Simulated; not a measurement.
# Cs4Y4Zn4Te11, a composed functional: a self-consistent calculation at fixed positions

Program: an electronic-structure code (development build), plane waves with its own PAW datasets. The cell is a crystal's, with a point defect. It was generated, and needn't be a real material.

## Input

Lengths are in Å, energies in eV and positions fractional. Keys for the starting density, mixing and convergence are left out.

```yaml
crystal:
  lattice:
    - [8.687173, 0.002084, 0.082182]
    - [2.169808, -8.306098, 0.269854]
    - [-0.108762, 0.346411, -11.382074]
  atoms:
    - { symbol: Cs, position: [0.362715, 0.519912, 0.750921] }
    - { symbol: Cs, position: [0.875084, 0.507853, 0.759168] }
    - { symbol: Cs, position: [0.127969, 0.496953, 0.248556] }
    - { symbol: Cs, position: [0.624229, 0.4812, 0.253913] }
    - { symbol: "Y", position: [0.001345, 0.994206, 4.8e-05] }
    - { symbol: "Y", position: [0.503769, 0.991737, 0.000675] }
    - { symbol: "Y", position: [0.008947, 0.996562, 0.495279] }
    - { symbol: "Y", position: [0.501731, 0.994412, 0.502606] }
    - { symbol: Zn, position: [0.230518, 0.07946, 0.753743] }
    - { symbol: Zn, position: [0.7308, 0.077411, 0.756718] }
    - { symbol: Zn, position: [0.265639, 0.919663, 0.255324] }
    - { symbol: Zn, position: [0.766078, 0.907803, 0.252415] }
    - { symbol: Te, position: [0.675661, 0.251572, 0.949098] }
    - { symbol: Te, position: [0.306692, 0.753147, 0.448098] }
    - { symbol: Te, position: [0.815534, 0.759952, 0.44545] }
    - { symbol: Te, position: [0.308553, 0.765858, 0.050117] }
    - { symbol: Te, position: [0.812544, 0.754893, 0.059687] }
    - { symbol: Te, position: [0.192306, 0.236494, 0.55314] }
    - { symbol: Te, position: [0.68638, 0.240979, 0.556186] }
    - { symbol: Te, position: [0.028332, 0.881353, 0.745312] }
    - { symbol: Te, position: [0.52372, 0.88921, 0.745692] }
    - { symbol: Te, position: [0.479945, 0.121193, 0.256982] }
    - { symbol: Te, position: [0.974569, 0.113134, 0.250493] }
kpoints:
  mp_grid: { grid: [2, 2, 2], shift: [0.0, 0.5, 0.0] }
magnetization:
  spin_polarized: false
scf:
  occupations: { method: cold, width: 0.0156 }
  lower_state_search: "off"
hamiltonian:
  pseudopotentials: { kind: paw }
  xc: { exchange: { b88: 0.31, rpbe: 0.69 }, correlation: pbe }
basis:
  ecutwfc: 420
```

## Result

- Free energy: -128413.4601 eV per cell, -5583.1939 eV per atom (its zero depends on the PAW datasets)
- Energy extrapolated to zero smearing: -128413.4601 eV per cell
- Valence electrons: 304
- k-points at the start of the run: 4
- Spin: not polarised

Electrons near each atom are the smooth valence density's integral over a sphere (radii in Å: Cs 1.40, Y 1.40, Zn 1.40, Te 1.40). The spheres may overlap, only waves up to 11 Å⁻¹ are summed, and the values aren't ionic charges.

| Atom | Electrons |
|---|---|
| Cs 1 | 6.70 |
| Cs 2 | 6.70 |
| Cs 3 | 6.71 |
| Cs 4 | 6.70 |
| Y 5 | 8.82 |
| Y 6 | 8.82 |
| Y 7 | 8.89 |
| Y 8 | 8.89 |
| Zn 9 | 11.15 |
| Zn 10 | 11.25 |
| Zn 11 | 11.23 |
| Zn 12 | 11.34 |
| Te 13 | 14.23 |
| Te 14 | 14.26 |
| Te 15 | 14.27 |
| Te 16 | 14.27 |
| Te 17 | 14.28 |
| Te 18 | 14.25 |
| Te 19 | 14.22 |
| Te 20 | 14.26 |
| Te 21 | 14.29 |
| Te 22 | 14.24 |
| Te 23 | 14.27 |

Long-wave Fourier components of the smooth valence density, as its integral over the cell times exp(-iG·r), in electrons:

| h k l | d, Å | Re | Im |
|---|---|---|---|
| 0 0 1 | 11.365 | -15.5 | -5.39 |
| 1 0 0 | 8.406 | -5.89 | 11.8 |
| 0 1 0 | 8.295 | 97.2 | 17.0 |
| 0 1 -1 | 6.902 | -17.5 | 12.4 |
| 1 1 0 | 6.827 | 13.3 | 8.12 |
| 1 0 -1 | 6.768 | -3.02 | 16.3 |
| 1 0 1 | 6.748 | -7.29 | 10.5 |
| 0 1 1 | 6.516 | 12.2 | 13.0 |
| 1 1 -1 | 5.992 | 11.7 | 0.60 |
| 1 1 1 | 5.722 | 10.8 | 7.94 |
| 0 0 2 | 5.683 | -13.6 | -6.11 |
| 1 -1 0 | 5.277 | -12.8 | -9.32 |
| 1 -1 1 | 4.854 | -10.9 | -11.1 |
| 0 1 -2 | 4.826 | -10.3 | 10.5 |

This state isn't known to be the ground state.
